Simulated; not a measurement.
# Sm2Ge2Cu2, r2SCAN: a self-consistent calculation at fixed positions

Program: an electronic-structure code (development build), plane waves with its own PAW datasets. The cell is a known structure type with other elements put in, at an estimated volume. It was generated, and needn't be a real material.

## Input

Lengths are in Å, energies in eV and positions fractional. Keys for the starting density, mixing and convergence are left out.

```yaml
crystal:
  lattice:
    - [0.0, 3.99175327, 0.0]
    - [3.99175327, 0.0, 0.0]
    - [1.99587664, 1.99587664, -7.59434258]
  atoms:
    - { symbol: Sm, position: [0.3252, 0.3252, 0.3496] }
    - { symbol: Sm, position: [0.6748, 0.6748, 0.6504] }
    - { symbol: Ge, position: [0.1214, 0.1214, 0.7572] }
    - { symbol: Ge, position: [0.8786, 0.8786, 0.2428] }
    - { symbol: Cu, position: [0.0, 0.5, 0.0] }
    - { symbol: Cu, position: [0.5, 0.0, 0.0] }
kpoints:
  mp_grid: { grid: [5, 5, 3], shift: [0.5, 0.5, 0.5] }
magnetization:
  spin_polarized: false
scf:
  occupations: { method: fermi_dirac }
  lower_state_search: standard
hamiltonian:
  pseudopotentials: { kind: paw }
  xc: r2scan
basis:
  ecutwfc: 500
```

## Result

- Free energy: -38376.8729 eV per cell, -6396.1455 eV per atom (its zero depends on the PAW datasets)
- Energy extrapolated to zero smearing: -38376.7026 eV per cell
- Valence electrons: 98
- k-points at the start of the run: 38 (the crystal's symmetry wasn't imposed)
- Spin: not polarised

Electrons near each atom are the smooth valence density's integral over a sphere (radii in Å: Sm 1.40, Ge 1.40, Cu 1.40). The spheres may overlap, only waves up to 11 Å⁻¹ are summed, and the values aren't ionic charges.

| Atom | Electrons |
|---|---|
| Sm 1 | 13.76 |
| Sm 2 | 13.76 |
| Ge 3 | 13.10 |
| Ge 4 | 13.09 |
| Cu 5 | 18.35 |
| Cu 6 | 18.35 |

Long-wave Fourier components of the smooth valence density, as the integral over the cell of the density times exp(-iG·r), in electrons:

| h k l | d, Å | Re | Im |
|---|---|---|---|
| 0 0 1 | 7.594 | 20.8 | 0.00 |
| 0 1 1 | 3.861 | 6.24 | -0.01 |
| 1 0 1 | 3.861 | 6.24 | 0.00 |
| 0 1 0 | 3.861 | 6.23 | 0.00 |
| 1 0 0 | 3.861 | 6.23 | 0.00 |
| 0 0 2 | 3.797 | 3.30 | 0.00 |
| 0 1 2 | 3.135 | 4.67 | 0.02 |
| 1 0 2 | 3.135 | 4.67 | 0.01 |
| 0 1 -1 | 3.135 | 4.67 | -0.01 |
| 1 0 -1 | 3.135 | 4.67 | -0.02 |
| 1 1 1 | 2.823 | 6.55 | 0.00 |
| 1 -1 0 | 2.823 | 6.55 | -0.01 |
| 1 1 2 | 2.646 | -35.5 | -0.01 |
| 1 -1 1 | 2.646 | -35.5 | 0.00 |

This state isn't known to be the ground state. Spin polarisation was switched off, and a magnetic state may lie much lower.
